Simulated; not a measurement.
# Ga4Ni2Y2, RPBE: a self-consistent calculation at fixed positions

Program: an electronic-structure code (development build), plane waves with its own PAW datasets. The cell is strained, with displaced atoms. It was generated, and needn't be a real material.

## Input

Lengths are in Å, energies in eV and positions fractional. Keys for the starting density, mixing and convergence are left out.

```yaml
crystal:
  lattice:
    - [4.024668, -0.0825, -0.06989]
    - [2.112688, -5.198288, -0.034172]
    - [0.112, 0.001018, -6.515373]
  atoms:
    - { symbol: Ga, position: [0.351574, 0.312928, 0.966179] }
    - { symbol: Ga, position: [0.623864, 0.729858, 0.452321] }
    - { symbol: Ga, position: [0.620042, 0.673528, 0.069648] }
    - { symbol: Ga, position: [0.34337, 0.327607, 0.581863] }
    - { symbol: Ni, position: [0.739202, 0.417079, 0.771351] }
    - { symbol: Ni, position: [0.236707, 0.530664, 0.254633] }
    - { symbol: "Y", position: [0.048412, 0.835789, 0.745466] }
    - { symbol: "Y", position: [0.938523, 0.133989, 0.260081] }
kpoints:
  mp_grid: { grid: [5, 4, 3], shift: [0.5, 0.0, 0.0] }
magnetization:
  spin_polarized: false
scf:
  occupations: { method: fermi_dirac }
  lower_state_search: "off"
hamiltonian:
  pseudopotentials: { kind: paw }
  xc: rpbe
basis:
  ecutwfc: 420
```

## Result

- Free energy: -34558.3898 eV per cell, -4319.7987 eV per atom (its zero depends on the PAW datasets)
- Energy extrapolated to zero smearing: -34558.3337 eV per cell
- Valence electrons: 110
- k-points at the start of the run: 31
- Spin: not polarised

Electrons near each atom are the smooth valence density's integral over a sphere (radii in Å: Ga 1.40, Ni 1.38, Y 1.40). The spheres may overlap, only waves up to 11 Å⁻¹ are summed, and the values aren't ionic charges.

| Atom | Electrons |
|---|---|
| Ga 1 | 12.54 |
| Ga 2 | 12.24 |
| Ga 3 | 12.35 |
| Ga 4 | 12.38 |
| Ni 5 | 18.04 |
| Ni 6 | 18.05 |
| Y 7 | 8.96 |
| Y 8 | 8.94 |

Long-wave Fourier components of the smooth valence density, as its integral over the cell times exp(-iG·r), in electrons:

| h k l | d, Å | Re | Im |
|---|---|---|---|
| 0 0 1 | 6.512 | 1.61 | -0.32 |
| 0 1 0 | 5.154 | -36.7 | -3.24 |
| 0 1 -1 | 4.044 | -17.3 | -3.85 |
| 0 1 1 | 4.039 | 8.25 | -3.89 |
| 1 1 0 | 3.797 | 1.90 | 3.75 |
| 1 0 0 | 3.696 | -13.7 | -2.01 |
| 1 1 1 | 3.327 | 10.4 | 2.67 |
| 1 0 1 | 3.260 | -15.5 | 0.35 |
| 0 0 2 | 3.256 | -11.8 | -1.21 |
| 1 1 -1 | 3.236 | -4.64 | -7.28 |
| 1 0 -1 | 3.171 | 12.6 | 1.97 |
| 0 1 -2 | 2.755 | 9.58 | 2.95 |
| 0 1 2 | 2.751 | 9.68 | 5.12 |
| 1 2 0 | 2.665 | 17.6 | -7.74 |

This state isn't known to be the ground state.
